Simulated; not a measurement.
# Tl4, PBE: a self-consistent calculation at fixed positions

Program: an electronic-structure code (development build), plane waves with its own PAW datasets. The system is an isolated atom, molecule or cluster in a periodic box.

## Input

Lengths are in Å, energies in eV and positions fractional. Keys for the starting density, mixing and convergence are left out.

```yaml
crystal:
  lattice:
    - [12.110746, 0.0, 0.0]
    - [0.0, 12.110746, 0.0]
    - [0.0, 0.0, 12.110746]
  atoms:
    - { symbol: Tl, position: [0.5, 0.5, 0.5] }
    - { symbol: Tl, position: [0.685795103, 0.685795103, 0.5] }
    - { symbol: Tl, position: [0.5, 0.685795103, 0.314204897] }
    - { symbol: Tl, position: [0.314204897, 0.5, 0.685795103] }
kpoints:
  mp_grid: { grid: [1, 1, 1], shift: [0.0, 0.0, 0.0] }
magnetization:
  spin_polarized: false
scf:
  occupations: { method: fermi_dirac, width: 0.0184 }
  lower_state_search: "off"
hamiltonian:
  pseudopotentials: { kind: paw }
  xc: pbe
basis:
  ecutwfc: 420
```

## Result

- Free energy: -45772.3295 eV per cell, -11443.0824 eV per atom (its zero depends on the PAW datasets)
- Energy extrapolated to zero smearing: -45772.3260 eV per cell
- Valence electrons: 52
- k-points at the start of the run: 1
- Spin: not polarised

Electrons near each atom are the smooth valence density's integral over a sphere (radii in Å: Tl 1.40). The spheres may overlap, only waves up to 11 Å⁻¹ are summed, and the values aren't ionic charges.

| Atom | Electrons |
|---|---|
| Tl 1 | 11.23 |
| Tl 2 | 11.18 |
| Tl 3 | 11.18 |
| Tl 4 | 11.15 |

Long-wave Fourier components of the smooth valence density, as its integral over the cell times exp(-iG·r), in electrons:

| h k l | d, Å | Re | Im |
|---|---|---|---|
| 0 0 1 | 12.111 | -34.6 | -0.07 |
| 0 1 0 | 12.111 | -34.5 | 22.8 |
| 1 0 0 | 12.111 | -34.6 | 0.07 |
| 0 1 1 | 8.564 | 32.9 | -21.6 |
| 0 1 -1 | 8.564 | 13.0 | -8.69 |
| 1 0 1 | 8.564 | 33.2 | 0.00 |
| 1 0 -1 | 8.564 | 13.1 | -13.3 |
| 1 1 0 | 8.564 | 13.0 | -8.69 |
| 1 -1 0 | 8.564 | 32.9 | 21.6 |
| 1 1 1 | 6.992 | -26.4 | 8.16 |
| 1 1 -1 | 6.992 | 12.1 | 8.34 |
| 1 -1 1 | 6.992 | -26.4 | -8.16 |
| 1 -1 -1 | 6.992 | -26.1 | -8.04 |
| 0 0 2 | 6.055 | 6.98 | -0.05 |

This state isn't known to be the ground state.
